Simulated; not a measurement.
# Sc5Rh4Si6, a composed functional: a self-consistent calculation at fixed positions

Program: an electronic-structure code (development build), plane waves with its own PAW datasets. The cell is a known structure type with other elements put in, at an estimated volume. It was generated, and needn't be a real material.

## Input

Lengths are in Å, energies in eV and positions fractional. Keys for the starting density, mixing and convergence are left out.

```yaml
crystal:
  lattice:
    - [-1.967583, 4.6805, 6.510782]
    - [3.935167, 0.0, 0.0]
    - [1.967583, 4.6805, -6.510782]
  atoms:
    - { symbol: Sc, position: [0.0, 0.0, 0.0] }
    - { symbol: Sc, position: [0.27248, 0.27248, 0.72752] }
    - { symbol: Sc, position: [0.72752, 0.72752, 0.27248] }
    - { symbol: Sc, position: [0.6719, 0.5, 0.6719] }
    - { symbol: Sc, position: [0.3281, 0.5, 0.3281] }
    - { symbol: Rh, position: [0.43572, 0.16844, 0.09884] }
    - { symbol: Rh, position: [0.90116, 0.16844, 0.56428] }
    - { symbol: Rh, position: [0.56428, 0.83156, 0.90116] }
    - { symbol: Rh, position: [0.09884, 0.83156, 0.43572] }
    - { symbol: Si, position: [0.72997, 0.35364, 0.02269] }
    - { symbol: Si, position: [0.97731, 0.35364, 0.27003] }
    - { symbol: Si, position: [0.27003, 0.64636, 0.97731] }
    - { symbol: Si, position: [0.02269, 0.64636, 0.72997] }
    - { symbol: Si, position: [0.41114, 0.91114, 0.58886] }
    - { symbol: Si, position: [0.58886, 0.08886, 0.41114] }
kpoints:
  mp_grid: { grid: [3, 5, 3], shift: [0.5, 0.0, 0.5] }
magnetization:
  spin_polarized: false
scf:
  occupations: { method: fermi_dirac }
  lower_state_search: "off"
hamiltonian:
  pseudopotentials: { kind: paw }
  xc: { exchange: r2scan, correlation: pbe }
basis:
  ecutwfc: 500
```

## Result

- Free energy: -40211.6926 eV per cell, -2680.7795 eV per atom (its zero depends on the PAW datasets)
- Energy extrapolated to zero smearing: -40211.5713 eV per cell
- Valence electrons: 147
- k-points at the start of the run: 16
- Spin: not polarised

Electrons near each atom are the smooth valence density's integral over a sphere (radii in Å: Sc 1.40, Rh 1.40, Si 1.40). The spheres may overlap, only waves up to 11 Å⁻¹ are summed, and the values aren't ionic charges.

| Atom | Electrons |
|---|---|
| Sc 1 | 9.34 |
| Sc 2 | 9.68 |
| Sc 3 | 9.68 |
| Sc 4 | 9.62 |
| Sc 5 | 9.62 |
| Rh 6 | 16.54 |
| Rh 7 | 16.54 |
| Rh 8 | 16.54 |
| Rh 9 | 16.54 |
| Si 10 | 3.82 |
| Si 11 | 3.82 |
| Si 12 | 3.82 |
| Si 13 | 3.82 |
| Si 14 | 3.93 |
| Si 15 | 3.93 |

Long-wave Fourier components of the smooth valence density, as its integral over the cell times exp(-iG·r), in electrons:

| h k l | d, Å | Re | Im |
|---|---|---|---|
| 0 0 1 | 7.601 | -5.52 | 0.00 |
| 1 0 0 | 7.601 | -5.52 | 0.00 |
| 1 0 -1 | 6.511 | -22.1 | 0.00 |
| 1 0 1 | 4.681 | -33.6 | 0.00 |
| 1 0 -2 | 3.938 | 7.59 | 0.00 |
| 2 0 -1 | 3.938 | 7.59 | 0.00 |
| 0 0 2 | 3.800 | 11.9 | 0.00 |
| 2 0 0 | 3.800 | 11.9 | 0.00 |
| 0 1 0 | 3.767 | 13.8 | 0.00 |
| 1 -1 -1 | 3.767 | 13.8 | 0.00 |
| 0 1 1 | 3.628 | 15.1 | 0.00 |
| 1 -1 0 | 3.628 | 15.1 | 0.00 |
| 2 0 -2 | 3.255 | 3.86 | 0.00 |
| 0 1 -1 | 3.169 | 2.39 | 0.00 |

This state isn't known to be the ground state.
